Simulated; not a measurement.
# CH4, a composed functional: a self-consistent calculation at fixed positions

Program: an electronic-structure code (development build), plane waves with its own PAW datasets. The system is an isolated atom, molecule or cluster in a periodic box.

## Input

Lengths are in Å, energies in eV and positions fractional. Keys for the starting density, mixing and convergence are left out.

```yaml
crystal:
  lattice:
    - [9.325539, 0.0, 0.0]
    - [0.0, 8.984807, 0.0]
    - [0.0, 0.0, 9.490762]
  atoms:
    - { symbol: C, position: [0.521803233, 0.513671323, 0.523399961], spin: 1.0 }
    - { symbol: H, position: [0.571508714, 0.407775968, 0.508246079] }
    - { symbol: H, position: [0.522674818, 0.555885399, 0.412796714] }
    - { symbol: H, position: [0.580485411, 0.592224032, 0.587203286] }
    - { symbol: H, position: [0.419514589, 0.501437587, 0.56361388] }
kpoints:
  mp_grid: { grid: [1, 1, 1], shift: [0.0, 0.0, 0.0] }
magnetization:
  spin_polarized: true
scf:
  occupations: { method: gaussian, width: 0.0241 }
hamiltonian:
  pseudopotentials: { kind: paw }
  xc: { exchange: r2scan, correlation: pbe }
basis:
  ecutwfc: 500
total_charge: 1
```

## Result

- Free energy: -305.8821 eV per cell, -61.1764 eV per atom (its zero depends on the PAW datasets)
- Energy extrapolated to zero smearing: -305.8821 eV per cell
- Valence electrons: 7
- k-points at the start of the run: 1
- Spin: collinear
- Total spin moment of the cell: about 1.0 μB

Electrons near each atom are the smooth valence density's integral over a sphere (radii in Å: C 1.06, H 0.66). The spheres may overlap, only waves up to 11 Å⁻¹ are summed, and the values aren't ionic charges. The spin moments are the program's own, from other spheres that don't overlap.

| Atom | Electrons | Spin moment, μB |
|---|---|---|
| C 1 | 4.48 | 0.10 |
| H 2 | 0.80 | 0.08 |
| H 3 | 0.68 | 0.15 |
| H 4 | 0.83 | 0.04 |
| H 5 | 0.92 | 0.01 |

Long-wave Fourier components of the smooth valence density, as its integral over the cell times exp(-iG·r), in electrons:

| h k l | d, Å | Re | Im |
|---|---|---|---|
| 0 0 1 | 9.491 | -6.42 | 0.94 |
| 1 0 0 | 9.325 | -6.40 | 0.91 |
| 0 1 0 | 8.985 | -6.39 | 0.57 |
| 1 0 1 | 6.652 | 5.83 | -1.66 |
| 1 0 -1 | 6.652 | 5.92 | -0.01 |
| 0 1 1 | 6.525 | 5.72 | -1.31 |
| 0 1 -1 | 6.525 | 6.00 | 0.37 |
| 1 1 0 | 6.470 | 5.73 | -1.29 |
| 1 -1 0 | 6.470 | 5.97 | -0.24 |
| 1 1 1 | 5.346 | -5.14 | 1.81 |
| 1 1 -1 | 5.346 | -5.42 | 0.47 |
| 1 -1 1 | 5.346 | -5.56 | 1.09 |
| 1 -1 -1 | 5.346 | -5.37 | -0.54 |
| 0 0 2 | 4.745 | 4.93 | -1.57 |

This state isn't known to be the ground state.
